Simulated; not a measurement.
# S8Tl4Au2P2, r2SCAN: a self-consistent calculation at fixed positions

Program: an electronic-structure code (development build), plane waves with its own PAW datasets. The cell is a crystal's, with a point defect. It was generated, and needn't be a real material. It carries a charge of +2 e.

## Input

Lengths are in Å, energies in eV and positions fractional. Keys for the starting density, mixing and convergence are left out.

```yaml
crystal:
  lattice:
    - [6.378388, 0.085882, -0.029013]
    - [0.088674, 6.74348, -0.041468]
    - [-0.649177, -0.06522, 9.154415]
  atoms:
    - { symbol: S, position: [0.879119, 0.475723, 0.232843] }
    - { symbol: S, position: [0.115227, 0.00088, 0.763433] }
    - { symbol: S, position: [0.106462, 0.512088, 0.77185] }
    - { symbol: S, position: [0.883124, 0.998689, 0.227593] }
    - { symbol: Tl, position: [0.414851, 0.258324, 0.150077] }
    - { symbol: S, position: [0.575158, 0.746333, 0.846847] }
    - { symbol: S, position: [0.304561, 0.253733, 0.508816] }
    - { symbol: S, position: [0.701042, 0.753218, 0.48194] }
    - { symbol: Au, position: [0.007342, 0.496501, 0.006864] }
    - { symbol: Au, position: [0.996856, 0.992009, 0.006778] }
    - { symbol: P, position: [0.294618, 0.251099, 0.734497] }
    - { symbol: P, position: [0.731735, 0.754666, 0.26338] }
    - { symbol: Tl, position: [0.789571, 0.240047, 0.544361] }
    - { symbol: Tl, position: [0.199315, 0.748938, 0.453391] }
    - { symbol: Tl, position: [0.552192, 0.250678, 0.853596] }
    - { symbol: S, position: [0.436408, 0.769569, 0.146535] }
kpoints:
  mp_grid: { grid: [3, 3, 2], shift: [0.0, 0.5, 0.5] }
magnetization:
  spin_polarized: false
scf:
  occupations: { method: fermi_dirac }
  lower_state_search: "off"
hamiltonian:
  pseudopotentials: { kind: paw }
  xc: r2scan
total_charge: 2
basis:
  ecutwfc: 500
```

## Result

- Free energy: -80936.8626 eV per cell, -5058.5539 eV per atom (its zero depends on the PAW datasets)
- Energy extrapolated to zero smearing: -80936.7250 eV per cell
- Valence electrons: 146
- k-points at the start of the run: 9
- Spin: not polarised

Electrons near each atom are the smooth valence density's integral over a sphere (radii in Å: S 1.32, Tl 1.40, Au 1.40, P 1.39). The spheres may overlap, only waves up to 11 Å⁻¹ are summed, and the values aren't ionic charges.

| Atom | Electrons |
|---|---|
| S 1 | 5.45 |
| S 2 | 5.34 |
| S 3 | 5.35 |
| S 4 | 5.68 |
| Tl 5 | 11.09 |
| S 6 | 4.78 |
| S 7 | 5.28 |
| S 8 | 5.33 |
| Au 9 | 17.89 |
| Au 10 | 17.88 |
| P 11 | 6.04 |
| P 12 | 5.55 |
| Tl 13 | 11.09 |
| Tl 14 | 11.09 |
| Tl 15 | 11.65 |
| S 16 | 5.17 |

Long-wave Fourier components of the smooth valence density, as the integral over the cell of the density times exp(-iG·r), in electrons:

| h k l | d, Å | Re | Im |
|---|---|---|---|
| 0 0 1 | 9.151 | 24.3 | -2.03 |
| 0 1 0 | 6.741 | 0.60 | -11.8 |
| 1 0 0 | 6.359 | 21.3 | -1.42 |
| 0 1 -1 | 5.459 | -13.1 | -6.33 |
| 1 0 -1 | 5.416 | 11.3 | 0.91 |
| 0 1 1 | 5.396 | 11.6 | -6.44 |
| 1 0 1 | 5.047 | 19.0 | -3.72 |
| 1 1 0 | 4.686 | 3.05 | 12.9 |
| 0 0 2 | 4.575 | 24.7 | -2.24 |
| 1 -1 0 | 4.568 | -2.81 | -9.32 |
| 1 1 -1 | 4.283 | -9.42 | 2.28 |
| 1 -1 -1 | 4.163 | 8.64 | -1.41 |
| 1 1 1 | 4.067 | -10.4 | 8.82 |
| 1 -1 1 | 4.014 | 10.5 | -7.96 |

This state isn't known to be the ground state.
